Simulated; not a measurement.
# Ni4Sb8, r2SCAN: a self-consistent calculation at fixed positions

Program: an electronic-structure code (development build), plane waves with its own PAW datasets. The cell matches entry 9012553 of the Crystallography Open Database, at 0.999 times its volume per atom.

## Input

Lengths are in Å, energies in eV and positions fractional. Keys for the starting density, mixing and convergence are left out.

```yaml
crystal:
  lattice:
    - [5.18114813, 0.0, 0.0]
    - [0.0, 6.31539596, 0.0]
    - [0.0, 0.0, 7.67889283]
  atoms:
    - { symbol: Ni, position: [0.0, 0.0, 0.0] }
    - { symbol: Ni, position: [0.0, 0.0, 0.5] }
    - { symbol: Ni, position: [0.5, 0.5, 0.25] }
    - { symbol: Ni, position: [0.5, 0.5, 0.75] }
    - { symbol: Sb, position: [0.2189, 0.3593, 0.0] }
    - { symbol: Sb, position: [0.2189, 0.3593, 0.5] }
    - { symbol: Sb, position: [0.7811, 0.6407, 0.0] }
    - { symbol: Sb, position: [0.7811, 0.6407, 0.5] }
    - { symbol: Sb, position: [0.7189, 0.1407, 0.25] }
    - { symbol: Sb, position: [0.7189, 0.1407, 0.75] }
    - { symbol: Sb, position: [0.2811, 0.8593, 0.25] }
    - { symbol: Sb, position: [0.2811, 0.8593, 0.75] }
kpoints:
  mp_grid: { grid: [4, 3, 3], shift: [0.5, 0.0, 0.0] }
magnetization:
  spin_polarized: true
scf:
  occupations: { method: fermi_dirac }
hamiltonian:
  pseudopotentials: { kind: paw }
  xc: r2scan
basis:
  ecutwfc: 500
```

## Result

- Free energy: -75376.5650 eV per cell, -6281.3804 eV per atom (its zero depends on the PAW datasets)
- Energy extrapolated to zero smearing: -75376.4868 eV per cell
- Valence electrons: 192
- k-points at the start of the run: 8
- Spin: collinear, with every site's spin moment under 0.01 μB

Electrons near each atom are the smooth valence density's integral over a sphere (radii in Å: Ni 1.38, Sb 1.40). The spheres may overlap, only waves up to 11 Å⁻¹ are summed, and the values aren't ionic charges.

| Atom | Electrons |
|---|---|
| Ni 1 | 17.95 |
| Ni 2 | 17.95 |
| Ni 3 | 17.95 |
| Ni 4 | 17.95 |
| Sb 5 | 13.17 |
| Sb 6 | 13.17 |
| Sb 7 | 13.17 |
| Sb 8 | 13.17 |
| Sb 9 | 13.17 |
| Sb 10 | 13.17 |
| Sb 11 | 13.17 |
| Sb 12 | 13.17 |

Long-wave Fourier components of the smooth valence density, as its integral over the cell times exp(-iG·r), in electrons:

| h k l | d, Å | Re | Im |
|---|---|---|---|
| 1 1 0 | 4.006 | 50.4 | 0.00 |
| 1 -1 0 | 4.006 | 50.4 | 0.00 |
| 0 1 2 | 3.281 | 8.73 | 0.00 |
| 0 1 -2 | 3.281 | 8.73 | 0.00 |
| 0 2 0 | 3.158 | 41.7 | 0.00 |
| 1 0 2 | 3.085 | 69.6 | 0.00 |
| 1 0 -2 | 3.085 | 69.6 | 0.00 |
| 1 1 2 | 2.772 | -50.1 | 0.00 |
| 1 1 -2 | 2.772 | -50.1 | 0.00 |
| 1 -1 2 | 2.772 | 50.1 | 0.00 |
| 1 -1 -2 | 2.772 | 50.1 | 0.00 |
| 1 2 0 | 2.696 | 62.0 | 0.00 |
| 1 -2 0 | 2.696 | -62.0 | 0.00 |
| 2 0 0 | 2.591 | -7.14 | 0.00 |

This state isn't known to be the ground state.
